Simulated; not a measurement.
# Ag4Ga2Ca4, PBE: a self-consistent calculation at fixed positions

Program: an electronic-structure code (development build), plane waves with its own PAW datasets. The cell is a known structure type with other elements put in, then strained and with its atoms displaced. It was generated, and needn't be a real material.

## Input

Lengths are in Å, energies in eV and positions fractional. Keys for the starting density, mixing and convergence are left out.

```yaml
crystal:
  lattice:
    - [5.012548, 2.905636, 0.025913]
    - [5.016434, -2.912272, 0.032765]
    - [1.583922, 0.007951, -7.709093]
  atoms:
    - { symbol: Ag, position: [0.314161, 0.968829, 0.973938] }
    - { symbol: Ag, position: [0.025687, 0.758558, 0.467214] }
    - { symbol: Ag, position: [0.745161, 0.020058, 0.9938] }
    - { symbol: Ag, position: [0.96416, 0.31448, 0.520588] }
    - { symbol: Ga, position: [0.160574, 0.874731, 0.716271] }
    - { symbol: Ga, position: [0.864333, 0.120436, 0.225623] }
    - { symbol: Ca, position: [0.500867, 0.268203, 0.613386] }
    - { symbol: Ca, position: [0.755134, 0.550656, 0.875525] }
    - { symbol: Ca, position: [0.549639, 0.760789, 0.317599] }
    - { symbol: Ca, position: [0.212124, 0.465461, 0.150136] }
kpoints:
  mp_grid: { grid: [4, 4, 3], shift: [0.0, 0.5, 0.5] }
magnetization:
  spin_polarized: false
scf:
  occupations: { method: fermi_dirac }
  lower_state_search: "off"
hamiltonian:
  pseudopotentials: { kind: paw }
  xc: pbe
basis:
  ecutwfc: 420
```

## Result

- Free energy: -45197.8729 eV per cell, -4519.7873 eV per atom (its zero depends on the PAW datasets)
- Energy extrapolated to zero smearing: -45197.7805 eV per cell
- Valence electrons: 142
- k-points at the start of the run: 24
- Spin: not polarised

Electrons near each atom are the smooth valence density's integral over a sphere (radii in Å: Ag 1.40, Ga 1.40, Ca 1.40). The spheres may overlap, only waves up to 11 Å⁻¹ are summed, and the values aren't ionic charges.

| Atom | Electrons |
|---|---|
| Ag 1 | 18.22 |
| Ag 2 | 18.27 |
| Ag 3 | 18.28 |
| Ag 4 | 18.20 |
| Ga 5 | 12.06 |
| Ga 6 | 12.20 |
| Ca 7 | 8.46 |
| Ca 8 | 8.53 |
| Ca 9 | 8.48 |
| Ca 10 | 8.46 |

Long-wave Fourier components of the smooth valence density, as its integral over the cell times exp(-iG·r), in electrons:

| h k l | d, Å | Re | Im |
|---|---|---|---|
| 0 0 1 | 7.718 | 0.70 | -1.11 |
| 0 1 0 | 5.011 | 27.3 | 3.49 |
| 1 0 0 | 5.004 | 25.3 | 3.93 |
| 1 1 0 | 4.918 | 12.9 | -1.08 |
| 1 1 1 | 4.572 | 3.63 | -0.26 |
| 1 0 1 | 4.408 | -18.3 | 0.34 |
| 0 1 1 | 4.404 | 25.0 | 2.13 |
| 0 1 -1 | 4.027 | 27.8 | -1.28 |
| 1 0 -1 | 4.017 | -35.2 | 6.70 |
| 0 0 2 | 3.859 | 31.5 | -0.63 |
| 1 1 -1 | 3.822 | -14.5 | -3.85 |
| 1 1 2 | 3.373 | -1.31 | -3.69 |
| 1 0 2 | 3.218 | 1.65 | 0.49 |
| 0 1 2 | 3.213 | -11.9 | -0.28 |

This state isn't known to be the ground state.
